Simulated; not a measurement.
# Ir3Hf3In3, LDA with spin-orbit coupling: a self-consistent calculation at fixed positions

Program: an electronic-structure code (development build), plane waves with its own PAW datasets. The cell is a known structure type with other elements put in, then strained and with its atoms displaced. It was generated, and needn't be a real material.

## Input

Lengths are in Å, energies in eV and positions fractional. Keys for the starting density, mixing and convergence are left out.

```yaml
crystal:
  lattice:
    - [7.59684, -0.075203, -0.012381]
    - [-3.863548, 6.483229, 0.174431]
    - [-0.006192, 0.097161, 3.841739]
  atoms:
    - { symbol: Ir, position: [0.001508, 0.003623, 0.502164] }
    - { symbol: Hf, position: [0.603315, 0.006124, 0.504603] }
    - { symbol: Hf, position: [0.403397, 0.403181, 0.494154] }
    - { symbol: Hf, position: [0.007916, 0.606003, 0.506354] }
    - { symbol: In, position: [0.27495, 0.998009, 0.986603] }
    - { symbol: In, position: [0.73294, 0.73576, 0.000944] }
    - { symbol: In, position: [0.0027, 0.274754, 0.006343] }
    - { symbol: Ir, position: [0.328425, 0.658037, 0.007213] }
    - { symbol: Ir, position: [0.687155, 0.346327, 0.995195] }
kpoints:
  mp_grid: { grid: [3, 3, 5], shift: [0.5, 0.5, 0.5] }
magnetization:
  noncollinear: true
  spin_orbit: true
scf:
  occupations: { method: gaussian, width: 0.0873 }
hamiltonian:
  pseudopotentials: { kind: paw_fr }
  xc: lda
basis:
  ecutwfc: 420
```

## Result

- Free energy: -97946.4899 eV per cell, -10882.9433 eV per atom (its zero depends on the PAW datasets)
- Energy extrapolated to zero smearing: -97946.4776 eV per cell
- Valence electrons: 168
- k-points at the start of the run: 23
- Spin: spinor wavefunctions, with every site's spin moment under 0.01 μB

Electrons near each atom are the smooth valence density's integral over a sphere (radii in Å: Ir 1.40, Hf 1.40, In 1.40). The spheres may overlap, only waves up to 11 Å⁻¹ are summed, and the values aren't ionic charges.

| Atom | Electrons |
|---|---|
| Ir 1 | 15.94 |
| Hf 2 | 23.74 |
| Hf 3 | 23.74 |
| Hf 4 | 23.79 |
| In 5 | 11.64 |
| In 6 | 11.67 |
| In 7 | 11.72 |
| Ir 8 | 15.95 |
| Ir 9 | 15.93 |

Long-wave Fourier components of the smooth valence density, as its integral over the cell times exp(-iG·r), in electrons:

| h k l | d, Å | Re | Im |
|---|---|---|---|
| 1 -1 0 | 6.600 | -7.34 | 0.86 |
| 1 0 0 | 6.486 | -3.98 | 0.01 |
| 0 1 0 | 6.438 | -7.41 | 0.30 |
| 0 0 1 | 3.838 | -20.1 | 0.97 |
| 2 -1 0 | 3.798 | -1.52 | -21.8 |
| 1 -2 0 | 3.769 | -1.87 | 20.3 |
| 1 1 0 | 3.705 | 0.84 | 22.4 |
| 0 1 1 | 3.374 | -6.32 | 1.96 |
| 1 -1 -1 | 3.360 | -6.65 | 2.22 |
| 1 0 1 | 3.338 | -3.59 | 1.51 |
| 2 -2 0 | 3.300 | 23.8 | 1.85 |
| 1 -1 1 | 3.277 | -2.77 | -1.08 |
| 1 0 -1 | 3.269 | -2.09 | 0.08 |
| 2 0 0 | 3.243 | 19.0 | -0.65 |

This state isn't known to be the ground state.
